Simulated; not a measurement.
# Yb2Zn2Sn2, r2SCAN: a self-consistent calculation at fixed positions

Program: an electronic-structure code (development build), plane waves with its own PAW datasets. The cell matches entry 1527807 of the Crystallography Open Database, at 1.009 times its volume per atom.

## Input

Lengths are in Å, energies in eV and positions fractional. Keys for the starting density, mixing and convergence are left out.

```yaml
crystal:
  lattice:
    - [4.6625985, 0.0, 0.0]
    - [-2.33129925, 4.03792664, 0.0]
    - [0.0, 0.0, 7.49786758]
  atoms:
    - { symbol: Yb, position: [0.0, 0.0, 0.25] }
    - { symbol: Yb, position: [0.0, 0.0, 0.75] }
    - { symbol: Zn, position: [0.3333, 0.6667, 0.0619] }
    - { symbol: Zn, position: [0.6666, 0.3333, 0.5619] }
    - { symbol: Sn, position: [0.3333, 0.6667, 0.4778] }
    - { symbol: Sn, position: [0.6666, 0.3333, 0.9778] }
kpoints:
  mp_grid: { grid: [5, 5, 3], shift: [0.0, 0.0, 0.0] }
magnetization:
  spin_polarized: false
scf:
  occupations: { method: fermi_dirac }
hamiltonian:
  pseudopotentials: { kind: paw }
  xc: r2scan
basis:
  ecutwfc: 500
```

## Result

- Free energy: -46344.0051 eV per cell, -7724.0008 eV per atom (its zero depends on the PAW datasets)
- Energy extrapolated to zero smearing: -46343.9216 eV per cell
- Valence electrons: 100
- k-points at the start of the run: 24
- Spin: not polarised

Electrons near each atom are the smooth valence density's integral over a sphere (radii in Å: Yb 1.40, Zn 1.40, Sn 1.40). The spheres may overlap, only waves up to 11 Å⁻¹ are summed, and the values aren't ionic charges.

| Atom | Electrons |
|---|---|
| Yb 1 | 22.02 |
| Yb 2 | 22.02 |
| Zn 3 | 11.24 |
| Zn 4 | 11.24 |
| Sn 5 | 12.34 |
| Sn 6 | 12.34 |

Long-wave Fourier components of the smooth valence density, as its integral over the cell times exp(-iG·r), in electrons:

| h k l | d, Å | Re | Im |
|---|---|---|---|
| 1 0 0 | 4.038 | 18.1 | -0.01 |
| 1 -1 0 | 4.038 | 18.1 | -0.01 |
| 0 1 0 | 4.038 | 18.1 | 0.00 |
| 0 0 2 | 3.749 | -4.76 | -7.93 |
| 1 0 1 | 3.555 | -8.35 | 1.31 |
| 1 0 -1 | 3.555 | 8.35 | 1.31 |
| 1 -1 1 | 3.555 | 8.35 | -1.31 |
| 1 -1 -1 | 3.555 | -8.35 | -1.31 |
| 0 1 1 | 3.555 | 8.35 | -1.31 |
| 0 1 -1 | 3.555 | -8.35 | -1.31 |
| 1 0 2 | 2.747 | -44.0 | 3.54 |
| 1 0 -2 | 2.747 | -44.0 | -3.55 |
| 1 -1 2 | 2.747 | -44.0 | 3.54 |
| 1 -1 -2 | 2.747 | -44.0 | -3.55 |

This state isn't known to be the ground state.
